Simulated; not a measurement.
# Y2Os4Si4, PBE: a self-consistent calculation at fixed positions

Program: an electronic-structure code (development build), plane waves with its own PAW datasets. The cell is a slab in vacuum. It was generated, and needn't be a real material.

## Input

Lengths are in Å, energies in eV and positions fractional. Keys for the starting density, mixing and convergence are left out.

```yaml
crystal:
  lattice:
    - [4.261732, 0.0, 0.0]
    - [2.112699, 5.433212, 0.0]
    - [0.0, 0.0, 23.91723853]
  atoms:
    - { symbol: "Y", position: [0.909108, 0.131149, 0.41767307] }
    - { symbol: "Y", position: [0.747124, 0.483164, 0.58344274] }
    - { symbol: Os, position: [0.193192, 0.565583, 0.37579336] }
    - { symbol: Os, position: [0.05722, 0.879167, 0.54011349] }
    - { symbol: Os, position: [0.645405, 0.727227, 0.45874438] }
    - { symbol: Os, position: [0.486385, 0.031073, 0.62054327] }
    - { symbol: Si, position: [0.242978, 0.516645, 0.47676094] }
    - { symbol: Si, position: [0.068756, 0.836794, 0.6446078] }
    - { symbol: Si, position: [0.60791, 0.801479, 0.3553922] }
    - { symbol: Si, position: [0.455568, 0.090168, 0.52037412] }
kpoints:
  mp_grid: { grid: [5, 4, 1], shift: [0.0, 0.0, 0.0] }
magnetization:
  spin_polarized: false
scf:
  occupations: { method: fermi_dirac }
  lower_state_search: "off"
hamiltonian:
  pseudopotentials: { kind: paw }
  xc: pbe
efield:
  axis: 3
  dipole_correction: true
  amplitude: 0.193
basis:
  ecutwfc: 420
```

## Result

- Free energy: -55778.1760 eV per cell, -5577.8176 eV per atom (its zero depends on the PAW datasets)
- Energy extrapolated to zero smearing: -55778.0281 eV per cell
- Valence electrons: 102
- k-points at the start of the run: 11
- Spin: not polarised

Electrons near each atom are the smooth valence density's integral over a sphere (radii in Å: Y 1.40, Os 1.40, Si 1.40). The spheres may overlap, only waves up to 11 Å⁻¹ are summed, and the values aren't ionic charges.

| Atom | Electrons |
|---|---|
| Y 1 | 8.74 |
| Y 2 | 8.72 |
| Os 3 | 14.70 |
| Os 4 | 14.92 |
| Os 5 | 14.93 |
| Os 6 | 14.79 |
| Si 7 | 3.82 |
| Si 8 | 3.41 |
| Si 9 | 3.33 |
| Si 10 | 3.84 |

Long-wave Fourier components of the smooth valence density, as its integral over the cell times exp(-iG·r), in electrons:

| h k l | d, Å | Re | Im |
|---|---|---|---|
| 0 0 1 | 23.917 | -84.8 | -0.42 |
| 0 0 2 | 11.959 | 43.6 | 0.30 |
| 0 0 3 | 7.972 | -1.75 | 0.30 |
| 0 0 4 | 5.979 | -21.6 | -0.78 |
| 0 1 0 | 5.433 | 7.95 | 22.0 |
| 0 1 1 | 5.298 | -2.65 | -4.74 |
| 0 1 -1 | 5.298 | -11.5 | -33.8 |
| 0 1 2 | 4.947 | -0.89 | -6.88 |
| 0 1 -2 | 4.947 | 11.2 | 33.3 |
| 0 0 5 | 4.783 | 22.5 | 0.57 |
| 0 1 3 | 4.490 | 0.67 | 5.96 |
| 0 1 -3 | 4.490 | -7.41 | -22.2 |
| 0 1 4 | 4.021 | 2.26 | 4.67 |
| 0 1 -4 | 4.021 | 2.66 | 8.21 |

This state isn't known to be the ground state.
